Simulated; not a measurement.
# Y2O2Cl2, a composed functional: a self-consistent calculation at fixed positions

Program: an electronic-structure code (development build), plane waves with its own PAW datasets. The cell is strained, with displaced atoms. It was generated, and needn't be a real material.

## Input

Lengths are in Å, energies in eV and positions fractional. Keys for the starting density, mixing and convergence are left out.

```yaml
crystal:
  lattice:
    - [3.922707, -0.00402, -0.002011]
    - [-0.00402, 3.918368, -0.009181]
    - [-0.0034, -0.015518, 6.635863]
  atoms:
    - { symbol: "Y", position: [0.995215, 0.497402, 0.177033] }
    - { symbol: "Y", position: [0.51644, 0.005971, 0.817905] }
    - { symbol: O, position: [0.999948, 0.995378, 0.002241] }
    - { symbol: O, position: [0.509974, 0.50209, 0.000778] }
    - { symbol: Cl, position: [0.001894, 0.515201, 0.640938] }
    - { symbol: Cl, position: [0.509242, 0.006752, 0.360089] }
kpoints:
  mp_grid: { grid: [5, 5, 3], shift: [0.0, 0.5, 0.0] }
magnetization:
  spin_polarized: false
scf:
  occupations: { method: fermi_dirac }
  lower_state_search: "off"
hamiltonian:
  pseudopotentials: { kind: paw }
  xc: { exchange: { rpbe: 0.37, pbe: 0.63 }, correlation: pbesol }
basis:
  ecutwfc: 420
```

## Result

- Free energy: -11036.6489 eV per cell, -1839.4415 eV per atom (its zero depends on the PAW datasets)
- Energy extrapolated to zero smearing: -11036.6489 eV per cell
- Valence electrons: 48
- k-points at the start of the run: 38
- Spin: not polarised

Electrons near each atom are the smooth valence density's integral over a sphere (radii in Å: Y 1.40, O 0.95, Cl 1.28). The spheres may overlap, only waves up to 11 Å⁻¹ are summed, and the values aren't ionic charges.

| Atom | Electrons |
|---|---|
| Y 1 | 8.91 |
| Y 2 | 8.87 |
| O 3 | 5.73 |
| O 4 | 5.73 |
| Cl 5 | 6.29 |
| Cl 6 | 6.29 |

Long-wave Fourier components of the smooth valence density, as the integral over the cell of the density times exp(-iG·r), in electrons:

| h k l | d, Å | Re | Im |
|---|---|---|---|
| 0 0 1 | 6.636 | 11.6 | 0.03 |
| 1 0 0 | 3.923 | 0.05 | 1.46 |
| 0 1 0 | 3.918 | 0.01 | 0.11 |
| 0 1 -1 | 3.381 | 0.12 | -4.37 |
| 1 0 -1 | 3.378 | 0.39 | 4.87 |
| 1 0 1 | 3.375 | 0.04 | -3.83 |
| 0 1 1 | 3.367 | -0.54 | 4.22 |
| 0 0 2 | 3.318 | 0.92 | -0.41 |
| 1 -1 0 | 2.775 | -7.17 | -0.30 |
| 1 1 0 | 2.769 | -7.08 | 0.90 |
| 1 -1 1 | 2.563 | 7.82 | -0.24 |
| 1 1 -1 | 2.559 | 8.65 | -0.27 |
| 1 -1 -1 | 2.558 | 8.00 | 0.02 |
| 1 1 1 | 2.552 | 7.14 | -0.49 |

This state isn't known to be the ground state.
